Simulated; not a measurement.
# Ho2Lu2O8, PBE +U: a self-consistent calculation at fixed positions

Program: an electronic-structure code (development build), plane waves with its own PAW datasets. The cell is a known structure type with other elements put in, then strained and with its atoms displaced. It was generated, and needn't be a real material.

## Input

Lengths are in Å, energies in eV and positions fractional. Keys for the starting density, mixing and convergence are left out.

```yaml
crystal:
  lattice:
    - [5.34872, 0.035359, -0.014211]
    - [0.037716, 5.734771, -0.050629]
    - [-0.63948, -0.053022, 5.480112]
  atoms:
    - { symbol: Ho, position: [0.525106, 0.736406, 0.25051] }
    - { symbol: Ho, position: [0.508004, 0.262829, 0.783984] }
    - { symbol: Lu, position: [0.995566, 0.183138, 0.257928] }
    - { symbol: Lu, position: [0.974498, 0.81951, 0.748903] }
    - { symbol: O, position: [0.234279, 0.416344, 0.396665] }
    - { symbol: O, position: [0.760127, 0.431778, 0.090623] }
    - { symbol: O, position: [0.738649, 0.583632, 0.589194] }
    - { symbol: O, position: [0.265678, 0.570143, 0.909275] }
    - { symbol: O, position: [0.228792, 0.06427, 0.963317] }
    - { symbol: O, position: [0.764676, 0.057284, 0.505014] }
    - { symbol: O, position: [0.761862, 0.912872, 0.991117] }
    - { symbol: O, position: [0.242244, 0.937457, 0.486238] }
  symmetry: { detect: false, time_reversal: true }
kpoints:
  mp_grid: { grid: [4, 3, 4], shift: [0.0, 0.0, 0.5] }
magnetization:
  spin_polarized: true
scf:
  occupations: { method: fermi_dirac, width: 0.1216 }
  lower_state_search: "off"
hamiltonian:
  pseudopotentials: { kind: paw }
  xc: pbe
  hubbard: { projectors: atomic, sites: [{ species: Ho, l: f, u_eff: 5.4 }] }
basis:
  ecutwfc: 420
```

## Result

- Free energy: -56651.5269 eV per cell, -4720.9606 eV per atom (its zero depends on the PAW datasets)
- Energy extrapolated to zero smearing: -56651.3106 eV per cell
- Valence electrons: 140
- k-points at the start of the run: 24
- Spin: collinear
- Total spin moment of the cell: about 4.2 μB

Electrons near each atom are the smooth valence density's integral over a sphere (radii in Å: Ho 1.40, Lu 1.40, O 0.95). The spheres may overlap, only waves up to 11 Å⁻¹ are summed, and the values aren't ionic charges. The spin moments are the program's own, from other spheres that don't overlap.

| Atom | Electrons | Spin moment, μB |
|---|---|---|
| Ho 1 | 18.74 | 3.94 |
| Ho 2 | 18.74 | 3.94 |
| Lu 3 | 23.51 | -0.14 |
| Lu 4 | 23.64 | -0.15 |
| O 5 | 5.56 | -0.56 |
| O 6 | 5.64 | -0.34 |
| O 7 | 5.62 | -0.43 |
| O 8 | 5.51 | -0.62 |
| O 9 | 5.63 | -0.36 |
| O 10 | 5.69 | -0.24 |
| O 11 | 5.74 | -0.20 |
| O 12 | 5.56 | -0.51 |

Long-wave Fourier components of the smooth valence density, as its integral over the cell times exp(-iG·r), in electrons:

| h k l | d, Å | Re | Im |
|---|---|---|---|
| 0 1 0 | 5.734 | 15.8 | 0.80 |
| 0 0 1 | 5.478 | 2.58 | 0.51 |
| 1 0 0 | 5.311 | 9.91 | 7.82 |
| 1 0 -1 | 4.061 | -3.43 | 0.83 |
| 0 1 -1 | 3.996 | 7.77 | -3.99 |
| 0 1 1 | 3.926 | -11.4 | -0.29 |
| 1 1 0 | 3.918 | 14.6 | -0.17 |
| 1 -1 0 | 3.875 | 26.0 | 2.07 |
| 1 0 1 | 3.606 | -4.97 | -0.78 |
| 1 1 -1 | 3.348 | 61.8 | 3.35 |
| 1 -1 -1 | 3.281 | -58.8 | -5.61 |
| 1 -1 1 | 3.058 | 57.7 | -2.16 |
| 1 1 1 | 3.046 | -58.7 | 3.84 |
| 0 2 0 | 2.867 | -26.1 | 1.13 |

This state isn't known to be the ground state. An open f shell has many self-consistent states, and a run often ends in a higher one.
